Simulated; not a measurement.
# Ge2Tl2Na4, a composed functional: a self-consistent calculation at fixed positions

Program: an electronic-structure code (development build), plane waves with its own PAW datasets. The cell is a known structure type with other elements put in, then strained and with its atoms displaced. It was generated, and needn't be a real material.

## Input

Lengths are in Å, energies in eV and positions fractional. Keys for the starting density, mixing and convergence are left out.

```yaml
crystal:
  lattice:
    - [5.001767, 4.037833, -0.00376]
    - [5.001315, -4.037273, -0.00081]
    - [0.002734, 0.002187, -5.982707]
  atoms:
    - { symbol: Ge, position: [0.766435, 0.221379, 0.764311] }
    - { symbol: Ge, position: [0.286711, 0.732298, 0.266583] }
    - { symbol: Tl, position: [0.510931, 0.465773, 0.990911] }
    - { symbol: Tl, position: [0.510135, 0.469236, 0.518222] }
    - { symbol: Na, position: [0.301645, 0.01293, 0.752558] }
    - { symbol: Na, position: [0.699955, 0.991527, 0.256337] }
    - { symbol: Na, position: [0.065914, 0.323214, 0.212205] }
    - { symbol: Na, position: [0.944642, 0.673422, 0.698421] }
kpoints:
  mp_grid: { grid: [3, 3, 3], shift: [0.5, 0.5, 0.0] }
magnetization:
  spin_polarized: false
scf:
  occupations: { method: fermi_dirac, width: 0.0143 }
  lower_state_search: "off"
hamiltonian:
  pseudopotentials: { kind: paw }
  xc: { exchange: b88, correlation: lyp }
basis:
  ecutwfc: 420
```

## Result

- Free energy: -37510.6285 eV per cell, -4688.8286 eV per atom (its zero depends on the PAW datasets)
- Energy extrapolated to zero smearing: -37510.6271 eV per cell
- Valence electrons: 90
- k-points at the start of the run: 14
- Spin: not polarised

Electrons near each atom are the smooth valence density's integral over a sphere (radii in Å: Ge 1.40, Tl 1.40, Na 1.40). The spheres may overlap, only waves up to 11 Å⁻¹ are summed, and the values aren't ionic charges.

| Atom | Electrons |
|---|---|
| Ge 1 | 13.01 |
| Ge 2 | 12.92 |
| Tl 3 | 11.54 |
| Tl 4 | 11.54 |
| Na 5 | 8.18 |
| Na 6 | 8.20 |
| Na 7 | 8.21 |
| Na 8 | 8.19 |

Long-wave Fourier components of the smooth valence density, as its integral over the cell times exp(-iG·r), in electrons:

| h k l | d, Å | Re | Im |
|---|---|---|---|
| 1 0 0 | 6.284 | -13.6 | 1.22 |
| 0 1 0 | 6.283 | -11.8 | -4.67 |
| 0 0 1 | 5.983 | -0.99 | 1.66 |
| 1 1 0 | 5.002 | 26.6 | 2.64 |
| 1 0 1 | 4.335 | -14.1 | 2.49 |
| 0 1 1 | 4.333 | 11.7 | -4.45 |
| 0 1 -1 | 4.333 | -10.8 | -7.86 |
| 1 0 -1 | 4.330 | 13.6 | -1.83 |
| 1 -1 0 | 4.038 | -9.27 | 2.22 |
| 1 1 1 | 3.839 | 2.25 | -1.06 |
| 1 1 -1 | 3.836 | -1.61 | -4.29 |
| 1 -1 1 | 3.348 | 27.8 | 3.78 |
| 1 -1 -1 | 3.346 | -27.1 | 2.50 |
| 2 0 0 | 3.142 | -5.33 | 4.00 |

This state isn't known to be the ground state.
